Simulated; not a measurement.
# S8Mo6Yb, r2SCAN: a self-consistent calculation at fixed positions

Program: an electronic-structure code (development build), plane waves with its own PAW datasets. The cell is disordered. It was generated, and needn't be a real material.

## Input

Lengths are in Å, energies in eV and positions fractional. Keys for the starting density, mixing and convergence are left out.

```yaml
crystal:
  lattice:
    - [6.275954, -0.366977, -0.669445]
    - [-1.714013, 6.551874, -0.814968]
    - [0.1967, 1.439504, 7.45262]
  atoms:
    - { symbol: S, position: [0.88656, 0.202262, 0.732456] }
    - { symbol: S, position: [0.495627, 0.025938, 0.684275] }
    - { symbol: S, position: [0.374581, 0.275242, 0.495327] }
    - { symbol: S, position: [0.58118, 0.194496, 0.959617] }
    - { symbol: S, position: [0.535142, 0.965202, 0.38183] }
    - { symbol: S, position: [0.349445, 0.171743, 0.195268] }
    - { symbol: S, position: [0.195778, 0.349972, 0.962175] }
    - { symbol: S, position: [0.018933, 0.903372, 0.750245] }
    - { symbol: Mo, position: [0.206291, 0.738703, 0.037284] }
    - { symbol: Mo, position: [0.611974, 0.596065, 0.959684] }
    - { symbol: Mo, position: [0.659534, 0.653682, 0.563367] }
    - { symbol: Mo, position: [0.896414, 0.009401, 0.057878] }
    - { symbol: Mo, position: [0.185709, 0.571759, 0.662593] }
    - { symbol: Mo, position: [0.089056, 0.887023, 0.40492] }
    - { symbol: Yb, position: [0.89798, 0.392434, 0.297464] }
kpoints:
  mp_grid: { grid: [3, 3, 3], shift: [0.5, 0.0, 0.5] }
magnetization:
  spin_polarized: false
scf:
  occupations: { method: fermi_dirac, width: 0.0386 }
  lower_state_search: standard
hamiltonian:
  pseudopotentials: { kind: paw }
  xc: r2scan
basis:
  ecutwfc: 500
```

## Result

- Free energy: -50843.6565 eV per cell, -3389.5771 eV per atom (its zero depends on the PAW datasets)
- Energy extrapolated to zero smearing: -50843.6142 eV per cell
- Valence electrons: 156
- k-points at the start of the run: 14
- Spin: not polarised

Electrons near each atom are the smooth valence density's integral over a sphere (radii in Å: S 1.32, Mo 1.40, Yb 1.40). The spheres may overlap, only waves up to 11 Å⁻¹ are summed, and the values aren't ionic charges.

| Atom | Electrons |
|---|---|
| S 1 | 5.30 |
| S 2 | 5.23 |
| S 3 | 5.27 |
| S 4 | 5.32 |
| S 5 | 5.28 |
| S 6 | 5.39 |
| S 7 | 5.39 |
| S 8 | 5.29 |
| Mo 9 | 12.18 |
| Mo 10 | 12.20 |
| Mo 11 | 12.19 |
| Mo 12 | 12.32 |
| Mo 13 | 12.23 |
| Mo 14 | 12.29 |
| Yb 15 | 21.92 |

Long-wave Fourier components of the smooth valence density, as the integral over the cell of the density times exp(-iG·r), in electrons:

| h k l | d, Å | Re | Im |
|---|---|---|---|
| 0 0 1 | 7.558 | 1.22 | -7.77 |
| 0 1 0 | 6.519 | -8.60 | 8.29 |
| 1 0 0 | 6.028 | 19.1 | 3.01 |
| 1 -1 0 | 5.246 | -7.99 | -2.81 |
| 0 1 1 | 5.021 | -9.09 | -3.98 |
| 1 0 -1 | 4.897 | -8.78 | 16.8 |
| 0 1 -1 | 4.856 | 18.3 | 1.36 |
| 1 0 1 | 4.548 | 5.06 | -16.8 |
| 1 -1 -1 | 4.510 | 17.5 | -6.23 |
| 1 -1 1 | 4.133 | -4.57 | 22.7 |
| 1 1 0 | 3.900 | 11.3 | -8.06 |
| 0 0 2 | 3.779 | 11.9 | -0.34 |
| 1 1 -1 | 3.507 | 31.9 | 5.76 |
| 1 1 1 | 3.426 | -0.26 | 9.20 |

This state isn't known to be the ground state.
